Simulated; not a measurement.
# HgInF4, PBEsol: a self-consistent calculation at fixed positions

Program: an electronic-structure code (development build), plane waves with its own PAW datasets. The cell is a known structure type with other elements put in, then strained and with its atoms displaced. It was generated, and needn't be a real material.

## Input

Lengths are in Å, energies in eV and positions fractional. Keys for the starting density, mixing and convergence are left out.

```yaml
crystal:
  lattice:
    - [3.705898, 0.003622, -0.025805]
    - [0.003622, 3.723866, 0.002336]
    - [-0.045534, 0.004123, 6.534556]
  atoms:
    - { symbol: Hg, position: [0.041339, 0.909203, 0.989232] }
    - { symbol: In, position: [0.527449, 0.578295, 0.493642] }
    - { symbol: F, position: [0.517034, 0.02285, 0.492246] }
    - { symbol: F, position: [0.010032, 0.468573, 0.49592] }
    - { symbol: F, position: [0.53853, 0.442488, 0.206455] }
    - { symbol: F, position: [0.531634, 0.47796, 0.821241] }
kpoints:
  mp_grid: { grid: [5, 5, 3], shift: [0.0, 0.0, 0.0] }
magnetization:
  spin_polarized: false
scf:
  occupations: { method: fermi_dirac }
  lower_state_search: "off"
hamiltonian:
  pseudopotentials: { kind: paw }
  xc: pbesol
basis:
  ecutwfc: 420
```

## Result

- Free energy: -22391.7752 eV per cell, -3731.9625 eV per atom (its zero depends on the PAW datasets)
- Energy extrapolated to zero smearing: -22391.7413 eV per cell
- Valence electrons: 61
- k-points at the start of the run: 38
- Spin: not polarised

Electrons near each atom are the smooth valence density's integral over a sphere (radii in Å: Hg 1.40, In 1.40, F 0.96). The spheres may overlap, only waves up to 11 Å⁻¹ are summed, and the values aren't ionic charges.

| Atom | Electrons |
|---|---|
| Hg 1 | 18.24 |
| In 2 | 13.28 |
| F 3 | 6.99 |
| F 4 | 6.87 |
| F 5 | 6.70 |
| F 6 | 6.61 |

Long-wave Fourier components of the smooth valence density, as its integral over the cell times exp(-iG·r), in electrons:

| h k l | d, Å | Re | Im |
|---|---|---|---|
| 0 0 1 | 6.534 | -1.98 | -0.17 |
| 0 1 0 | 3.724 | -7.14 | 6.88 |
| 1 0 0 | 3.706 | -6.39 | 0.69 |
| 0 0 2 | 3.267 | 24.1 | 4.75 |
| 1 0 -1 | 3.243 | 16.1 | -5.77 |
| 0 1 1 | 3.237 | 12.6 | 5.39 |
| 0 1 -1 | 3.233 | 15.8 | 3.45 |
| 1 0 1 | 3.204 | 17.1 | -2.51 |
| 1 1 0 | 2.629 | 15.9 | 0.11 |
| 1 -1 0 | 2.624 | 12.7 | -9.45 |
| 1 0 -2 | 2.468 | 10.7 | -2.35 |
| 0 1 2 | 2.457 | 8.78 | 8.36 |
| 0 1 -2 | 2.454 | 11.2 | 9.14 |
| 1 1 -1 | 2.447 | 17.2 | 5.95 |

This state isn't known to be the ground state.
